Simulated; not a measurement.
# F2Zn2P2I8, r2SCAN: a self-consistent calculation at fixed positions

Program: an electronic-structure code (development build), plane waves with its own PAW datasets. The cell is a stack of two films. It was generated, and needn't be a real material.

## Input

Lengths are in Å, energies in eV and positions fractional. Keys for the starting density, mixing and convergence are left out.

```yaml
crystal:
  lattice:
    - [3.614037, 0.000865, -0.006423]
    - [1.569186, -3.24377, -0.007653]
    - [-0.04531, 0.038214, 25.394432]
  atoms:
    - { symbol: F, position: [0.059746, 0.188288, 0.104039] }
    - { symbol: F, position: [0.049946, 0.174768, 0.237688] }
    - { symbol: Zn, position: [0.699887, 0.844277, 0.170165] }
    - { symbol: Zn, position: [0.36155, 0.522692, 0.033658] }
    - { symbol: P, position: [0.359662, 0.549909, 0.170882] }
    - { symbol: P, position: [0.692063, 0.874445, 0.032087] }
    - { symbol: I, position: [0.43489, 0.669058, 0.416221] }
    - { symbol: I, position: [0.422491, 0.623254, 0.7594] }
    - { symbol: I, position: [0.330591, 0.758732, 0.590063] }
    - { symbol: I, position: [0.336325, 0.75453, 0.939506] }
    - { symbol: I, position: [0.818896, 0.249028, 0.503255] }
    - { symbol: I, position: [0.816, 0.283739, 0.852864] }
    - { symbol: I, position: [0.900774, 0.133351, 0.331061] }
    - { symbol: I, position: [0.904724, 0.17778, 0.680209] }
kpoints:
  mp_grid: { grid: [6, 6, 1], shift: [0.0, 0.5, 0.0] }
magnetization:
  spin_polarized: false
scf:
  occupations: { method: fermi_dirac }
  lower_state_search: "off"
hamiltonian:
  pseudopotentials: { kind: paw }
  xc: r2scan
basis:
  ecutwfc: 500
```

## Result

- Free energy: -70000.7178 eV per cell, -5000.0513 eV per atom (its zero depends on the PAW datasets)
- Energy extrapolated to zero smearing: -70000.6482 eV per cell
- Valence electrons: 184
- k-points at the start of the run: 18
- Spin: not polarised

Electrons near each atom are the smooth valence density's integral over a sphere (radii in Å: F 0.96, Zn 1.40, P 1.39, I 1.40). The spheres may overlap, only waves up to 11 Å⁻¹ are summed, and the values aren't ionic charges.

| Atom | Electrons |
|---|---|
| F 1 | 6.64 |
| F 2 | 6.62 |
| Zn 3 | 12.01 |
| Zn 4 | 12.18 |
| P 5 | 4.79 |
| P 6 | 4.90 |
| I 7 | 15.15 |
| I 8 | 15.21 |
| I 9 | 15.20 |
| I 10 | 15.21 |
| I 11 | 15.20 |
| I 12 | 15.19 |
| I 13 | 15.05 |
| I 14 | 15.23 |

Long-wave Fourier components of the smooth valence density, as its integral over the cell times exp(-iG·r), in electrons:

| h k l | d, Å | Re | Im |
|---|---|---|---|
| 0 0 1 | 25.394 | -3.56 | 8.48 |
| 0 0 2 | 12.697 | 4.58 | 0.87 |
| 0 0 3 | 8.465 | -0.63 | -5.70 |
| 0 0 4 | 6.349 | -4.68 | 6.01 |
| 0 0 5 | 5.079 | 2.08 | 8.71 |
| 0 0 6 | 4.232 | 7.30 | -10.5 |
| 0 0 7 | 3.628 | 0.44 | -14.7 |
| 1 0 0 | 3.254 | -3.27 | 2.14 |
| 0 1 0 | 3.244 | -1.83 | -0.40 |
| 1 0 -1 | 3.228 | -11.3 | -0.59 |
| 1 0 1 | 3.227 | -1.06 | -19.1 |
| 0 1 -1 | 3.219 | -3.79 | 20.7 |
| 0 1 1 | 3.217 | -9.73 | -5.92 |
| 0 0 8 | 3.174 | -9.88 | -0.74 |

This state isn't known to be the ground state.
